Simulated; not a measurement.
# Os2Mo6, r2SCAN: a self-consistent calculation at fixed positions

Program: an electronic-structure code (development build), plane waves with its own PAW datasets. The cell is strained, with displaced atoms. It was generated, and needn't be a real material.

## Input

Lengths are in Å, energies in eV and positions fractional. Keys for the starting density, mixing and convergence are left out.

```yaml
crystal:
  lattice:
    - [4.907504, -0.007598, -0.04403]
    - [-0.007598, 5.003614, -0.030573]
    - [-0.04403, -0.030573, 4.840017]
  atoms:
    - { symbol: Os, position: [0.002127, 0.011849, 0.0182] }
    - { symbol: Os, position: [0.508761, 0.486655, 0.505096] }
    - { symbol: Mo, position: [0.23172, 0.015019, 0.500683] }
    - { symbol: Mo, position: [0.500705, 0.76224, 0.988001] }
    - { symbol: Mo, position: [0.748055, 0.999314, 0.489643] }
    - { symbol: Mo, position: [0.496867, 0.23824, 0.005414] }
    - { symbol: Mo, position: [0.98806, 0.481028, 0.746986] }
    - { symbol: Mo, position: [0.005522, 0.496692, 0.24759] }
kpoints:
  mp_grid: { grid: [4, 4, 4], shift: [0.5, 0.5, 0.5] }
magnetization:
  spin_polarized: true
scf:
  occupations: { method: fermi_dirac, width: 0.1064 }
hamiltonian:
  pseudopotentials: { kind: paw }
  xc: r2scan
basis:
  ecutwfc: 500
```

## Result

- Free energy: -52600.4059 eV per cell, -6575.0507 eV per atom (its zero depends on the PAW datasets)
- Energy extrapolated to zero smearing: -52600.2868 eV per cell
- Valence electrons: 116
- k-points at the start of the run: 32
- Spin: collinear, with every site's spin moment under 0.01 μB

Electrons near each atom are the smooth valence density's integral over a sphere (radii in Å: Os 1.40, Mo 1.40). The spheres may overlap, only waves up to 11 Å⁻¹ are summed, and the values aren't ionic charges.

| Atom | Electrons |
|---|---|
| Os 1 | 15.26 |
| Os 2 | 15.16 |
| Mo 3 | 13.09 |
| Mo 4 | 12.97 |
| Mo 5 | 13.08 |
| Mo 6 | 13.07 |
| Mo 7 | 13.07 |
| Mo 8 | 13.07 |

Long-wave Fourier components of the smooth valence density, as its integral over the cell times exp(-iG·r), in electrons:

| h k l | d, Å | Re | Im |
|---|---|---|---|
| 0 1 0 | 5.003 | 1.73 | -4.60 |
| 1 0 0 | 4.907 | 1.11 | 0.88 |
| 0 0 1 | 4.839 | -0.13 | -1.26 |
| 1 -1 0 | 3.509 | 3.65 | 0.27 |
| 0 1 -1 | 3.500 | 4.56 | 2.91 |
| 1 1 0 | 3.498 | 1.68 | -2.25 |
| 1 0 -1 | 3.477 | 2.46 | 1.00 |
| 0 1 1 | 3.457 | 4.22 | -1.07 |
| 1 0 1 | 3.415 | 1.64 | -2.76 |
| 1 1 -1 | 2.864 | -4.15 | -0.36 |
| 1 -1 -1 | 2.846 | -2.28 | 2.27 |
| 1 -1 1 | 2.835 | -2.48 | 0.81 |
| 1 1 1 | 2.806 | 1.29 | -1.50 |
| 0 2 0 | 2.502 | 26.9 | 0.79 |

This state isn't known to be the ground state.
